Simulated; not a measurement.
# Au4Cl6K, PBEsol: a self-consistent calculation at fixed positions

Program: an electronic-structure code (development build), plane waves with its own PAW datasets. The cell is a known structure type with other elements put in, at an estimated volume. It was generated, and needn't be a real material.

## Input

Lengths are in Å, energies in eV and positions fractional. Keys for the starting density, mixing and convergence are left out.

```yaml
crystal:
  lattice:
    - [8.11942, 0.0, 0.0]
    - [-4.05971, 7.031625, 0.0]
    - [0.0, 0.0, 4.474896]
  atoms:
    - { symbol: Au, position: [0.3333, 0.6667, 0.0] }
    - { symbol: Au, position: [0.79441, 0.20559, 0.5] }
    - { symbol: Au, position: [0.41118, 0.20559, 0.5] }
    - { symbol: Au, position: [0.79441, 0.58882, 0.5] }
    - { symbol: Cl, position: [0.19539, 0.80461, 0.5] }
    - { symbol: Cl, position: [0.60922, 0.80461, 0.5] }
    - { symbol: Cl, position: [0.19539, 0.39078, 0.5] }
    - { symbol: Cl, position: [0.53424, 0.46576, 0.0] }
    - { symbol: Cl, position: [0.93152, 0.46576, 0.0] }
    - { symbol: Cl, position: [0.53424, 0.06848, 0.0] }
    - { symbol: K, position: [0.0, 0.0, 0.0] }
kpoints:
  mp_grid: { grid: [3, 3, 4], shift: [0.0, 0.0, 0.0] }
magnetization:
  spin_polarized: false
scf:
  occupations: { method: fermi_dirac }
  lower_state_search: "off"
hamiltonian:
  pseudopotentials: { kind: paw }
  xc: pbesol
basis:
  ecutwfc: 420
```

## Result

- Free energy: -59909.8639 eV per cell, -5446.3513 eV per atom (its zero depends on the PAW datasets)
- Energy extrapolated to zero smearing: -59909.7201 eV per cell
- Valence electrons: 127
- k-points at the start of the run: 12
- Spin: not polarised

Electrons near each atom are the smooth valence density's integral over a sphere (radii in Å: Au 1.40, Cl 1.28, K 1.40). The spheres may overlap, only waves up to 11 Å⁻¹ are summed, and the values aren't ionic charges.

| Atom | Electrons |
|---|---|
| Au 1 | 17.49 |
| Au 2 | 17.54 |
| Au 3 | 17.54 |
| Au 4 | 17.54 |
| Cl 5 | 6.08 |
| Cl 6 | 6.08 |
| Cl 7 | 6.08 |
| Cl 8 | 6.07 |
| Cl 9 | 6.07 |
| Cl 10 | 6.07 |
| K 11 | 7.79 |

Long-wave Fourier components of the smooth valence density, as its integral over the cell times exp(-iG·r), in electrons:

| h k l | d, Å | Re | Im |
|---|---|---|---|
| 0 1 0 | 7.032 | -13.1 | -6.54 |
| 1 0 0 | 7.032 | -13.1 | 6.54 |
| 1 -1 0 | 7.032 | -13.1 | -6.54 |
| 0 0 1 | 4.475 | -23.5 | 0.00 |
| 1 1 0 | 4.060 | 7.30 | 0.00 |
| 2 -1 0 | 4.060 | 7.30 | 0.01 |
| 1 -2 0 | 4.060 | 7.30 | 0.01 |
| 0 1 1 | 3.775 | -1.11 | 21.8 |
| 0 1 -1 | 3.775 | -1.11 | 21.8 |
| 1 0 1 | 3.775 | -1.11 | -21.8 |
| 1 0 -1 | 3.775 | -1.11 | -21.8 |
| 1 -1 1 | 3.775 | -1.12 | 21.8 |
| 1 -1 -1 | 3.775 | -1.12 | 21.8 |
| 0 2 0 | 3.516 | -12.9 | -27.4 |

This state isn't known to be the ground state.
